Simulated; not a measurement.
# Tb2Si2O7, r2SCAN: a self-consistent calculation at fixed positions

Program: an electronic-structure code (development build), plane waves with its own PAW datasets. The cell is a known structure type with other elements put in, then strained and with its atoms displaced. It was generated, and needn't be a real material.

## Input

Lengths are in Å, energies in eV and positions fractional. Keys for the starting density, mixing and convergence are left out.

```yaml
crystal:
  lattice:
    - [3.533258, 4.59093, 0.029182]
    - [3.536596, -4.593486, 0.027463]
    - [0.955112, -0.001246, -4.695998]
  atoms:
    - { symbol: Tb, position: [0.712775, 0.336588, 0.477902] }
    - { symbol: Tb, position: [0.310074, 0.689274, 0.485724] }
    - { symbol: Si, position: [0.203895, 0.205797, 0.085201] }
    - { symbol: Si, position: [0.767234, 0.758242, 0.910728] }
    - { symbol: O, position: [0.388093, 0.375948, 0.804824] }
    - { symbol: O, position: [0.637482, 0.612294, 0.230141] }
    - { symbol: O, position: [0.008245, 0.999116, 0.000869] }
    - { symbol: O, position: [0.385261, 0.073412, 0.288006] }
    - { symbol: O, position: [0.890772, 0.602546, 0.703405] }
    - { symbol: O, position: [0.628752, 0.907699, 0.712728] }
    - { symbol: O, position: [0.088293, 0.390149, 0.275935] }
kpoints:
  mp_grid: { grid: [3, 3, 4], shift: [0.5, 0.0, 0.0] }
magnetization:
  spin_polarized: false
scf:
  occupations: { method: fermi_dirac }
  lower_state_search: standard
hamiltonian:
  pseudopotentials: { kind: paw }
  xc: r2scan
total_charge: 1
basis:
  ecutwfc: 500
```

## Result

- Free energy: -25184.7086 eV per cell, -2289.5190 eV per atom (its zero depends on the PAW datasets)
- Energy extrapolated to zero smearing: -25184.5848 eV per cell
- Valence electrons: 87
- k-points at the start of the run: 19
- Spin: not polarised

Electrons near each atom are the smooth valence density's integral over a sphere (radii in Å: Tb 1.40, Si 1.40, O 0.95). The spheres may overlap, only waves up to 11 Å⁻¹ are summed, and the values aren't ionic charges.

| Atom | Electrons |
|---|---|
| Tb 1 | 16.87 |
| Tb 2 | 16.63 |
| Si 3 | 6.60 |
| Si 4 | 6.27 |
| O 5 | 5.78 |
| O 6 | 5.90 |
| O 7 | 5.90 |
| O 8 | 5.71 |
| O 9 | 5.86 |
| O 10 | 5.78 |
| O 11 | 5.81 |

Long-wave Fourier components of the smooth valence density, as its integral over the cell times exp(-iG·r), in electrons:

| h k l | d, Å | Re | Im |
|---|---|---|---|
| 0 1 0 | 5.538 | -14.9 | 1.26 |
| 1 0 0 | 5.535 | -9.78 | 2.08 |
| 0 0 1 | 4.704 | -23.0 | -3.75 |
| 1 -1 0 | 4.592 | -6.87 | -1.68 |
| 0 1 1 | 3.891 | 9.07 | -0.94 |
| 1 0 1 | 3.889 | 5.25 | -1.89 |
| 1 1 0 | 3.470 | 8.32 | -5.57 |
| 0 1 -1 | 3.342 | 20.0 | -3.44 |
| 1 0 -1 | 3.342 | 16.7 | -1.97 |
| 1 -1 -1 | 3.287 | 28.3 | -3.00 |
| 1 -1 1 | 3.285 | 26.7 | 3.29 |
| 1 1 1 | 3.089 | -27.6 | 1.79 |
| 1 -2 0 | 2.802 | 17.2 | 2.20 |
| 2 -1 0 | 2.800 | 16.9 | 0.41 |

This state isn't known to be the ground state.
